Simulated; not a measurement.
# Ti2Se2, HSE06: a self-consistent calculation at fixed positions

Program: an electronic-structure code (development build), plane waves with its own PAW datasets. The cell is a known structure type with other elements put in, at an estimated volume. It was generated, and needn't be a real material.

## Input

Lengths are in Å, energies in eV and positions fractional. Keys for the starting density, mixing and convergence are left out.

```yaml
crystal:
  lattice:
    - [3.7227783, 0.0, 0.0]
    - [-1.86138965, 3.22402356, 0.0]
    - [0.0, 0.0, 5.83980058]
  atoms:
    - { symbol: Ti, position: [0.0, 0.0, 0.0], spin: 1.0 }
    - { symbol: Ti, position: [0.0, 0.0, 0.5], spin: -1.0 }
    - { symbol: Se, position: [0.33333, 0.66667, 0.275], spin: 0.0 }
    - { symbol: Se, position: [0.66666, 0.33333, 0.775], spin: 0.0 }
kpoints:
  mp_grid: { grid: [6, 6, 3], shift: [0, 0, 0] }
magnetization:
  spin_polarized: true
scf:
  occupations: { method: fermi_dirac }
hamiltonian:
  pseudopotentials: { kind: paw }
  xc: hse06
basis:
  ecutwfc: 420
```

## Result

- Free energy: -15943.6786 eV per cell, -3985.9197 eV per atom (its zero depends on the PAW datasets)
- Energy extrapolated to zero smearing: -15943.6750 eV per cell
- Valence electrons: 56
- k-points at the start of the run: 17
- Spin: collinear
- Total spin moment of the cell: about 0.0 μB

Electrons near each atom are the smooth valence density's integral over a sphere (radii in Å: Ti 1.40, Se 1.40). The spheres may overlap, only waves up to 11 Å⁻¹ are summed, and the values aren't ionic charges. The spin moments are the program's own, from other spheres that don't overlap.

| Atom | Electrons | Spin moment, μB |
|---|---|---|
| Ti 1 | 11.08 | 1.22 |
| Ti 2 | 11.08 | -1.22 |
| Se 3 | 15.42 | 0.00 |
| Se 4 | 15.42 | 0.00 |

Long-wave Fourier components of the smooth valence density, as its integral over the cell times exp(-iG·r), in electrons:

| h k l | d, Å | Re | Im |
|---|---|---|---|
| 0 1 0 | 3.224 | 4.15 | 0.00 |
| 1 0 0 | 3.224 | 4.09 | 0.00 |
| 1 -1 0 | 3.224 | 4.09 | 0.00 |
| 0 0 2 | 2.920 | -6.18 | 6.72 |
| 0 1 1 | 2.822 | 17.8 | -2.84 |
| 0 1 -1 | 2.822 | -17.8 | -2.84 |
| 1 0 1 | 2.822 | -18.0 | 2.85 |
| 1 0 -1 | 2.822 | 18.0 | 2.85 |
| 1 -1 1 | 2.822 | 18.0 | -2.85 |
| 1 -1 -1 | 2.822 | -18.0 | -2.85 |
| 0 1 2 | 2.164 | 18.6 | -2.58 |
| 0 1 -2 | 2.164 | 18.6 | 2.58 |
| 1 0 2 | 2.164 | 18.6 | -2.58 |
| 1 0 -2 | 2.164 | 18.6 | 2.58 |

This state isn't known to be the ground state.
